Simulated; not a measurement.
# Bi4Nd2NiAu, r2SCAN: a self-consistent calculation at fixed positions

Program: an electronic-structure code (development build), plane waves with its own PAW datasets. The cell is a crystal's, with a point defect. It was generated, and needn't be a real material.

## Input

Lengths are in Å, energies in eV and positions fractional. Keys for the starting density, mixing and convergence are left out.

```yaml
crystal:
  lattice:
    - [4.563025, -0.020469, -0.039695]
    - [-0.020469, 4.415559, -0.035457]
    - [-0.085039, -0.07596, 9.680138]
  atoms:
    - { symbol: Bi, position: [0.224942, 0.242383, 0.79905] }
    - { symbol: Bi, position: [0.786312, 0.628574, 0.160394] }
    - { symbol: Nd, position: [0.747933, 0.786121, 0.796538] }
    - { symbol: Nd, position: [0.25047, 0.281648, 0.215826] }
    - { symbol: Bi, position: [0.780395, 0.282902, 0.496871] }
    - { symbol: Bi, position: [0.346147, 0.743919, 0.501298] }
    - { symbol: Ni, position: [0.730734, 0.167304, 0.009287] }
    - { symbol: Au, position: [0.326472, 0.777562, 0.999835] }
kpoints:
  mp_grid: { grid: [4, 4, 2], shift: [0.5, 0.5, 0.5] }
magnetization:
  spin_polarized: false
scf:
  occupations: { method: fermi_dirac }
  lower_state_search: standard
hamiltonian:
  pseudopotentials: { kind: paw }
  xc: r2scan
basis:
  ecutwfc: 500
```

## Result

- Free energy: -83340.0106 eV per cell, -10417.5013 eV per atom (its zero depends on the PAW datasets)
- Energy extrapolated to zero smearing: -83339.6803 eV per cell
- Valence electrons: 125
- k-points at the start of the run: 16
- Spin: not polarised

Electrons near each atom are the smooth valence density's integral over a sphere (radii in Å: Bi 1.40, Nd 1.40, Ni 1.38, Au 1.40). The spheres may overlap, only waves up to 11 Å⁻¹ are summed, and the values aren't ionic charges.

| Atom | Electrons |
|---|---|
| Bi 1 | 13.01 |
| Bi 2 | 13.22 |
| Nd 3 | 11.68 |
| Nd 4 | 11.71 |
| Bi 5 | 12.93 |
| Bi 6 | 12.94 |
| Ni 7 | 17.77 |
| Au 8 | 18.13 |

Long-wave Fourier components of the smooth valence density, as its integral over the cell times exp(-iG·r), in electrons:

| h k l | d, Å | Re | Im |
|---|---|---|---|
| 0 0 1 | 9.678 | 25.7 | 0.09 |
| 0 0 2 | 4.839 | 22.6 | -3.90 |
| 1 0 0 | 4.562 | -9.06 | 3.84 |
| 0 1 0 | 4.415 | 1.00 | -1.69 |
| 1 0 -1 | 4.155 | -5.10 | 4.25 |
| 1 0 1 | 4.099 | -0.76 | 3.16 |
| 0 1 -1 | 4.041 | 10.9 | -7.64 |
| 0 1 1 | 3.993 | 7.44 | 11.8 |
| 1 0 -2 | 3.349 | -19.7 | 8.85 |
| 1 0 2 | 3.291 | -5.99 | 7.43 |
| 0 1 -2 | 3.288 | 6.61 | -1.06 |
| 0 1 2 | 3.236 | 12.0 | 11.4 |
| 0 0 3 | 3.226 | -15.8 | -7.74 |
| 1 -1 0 | 3.188 | -13.4 | 11.1 |

This state isn't known to be the ground state.
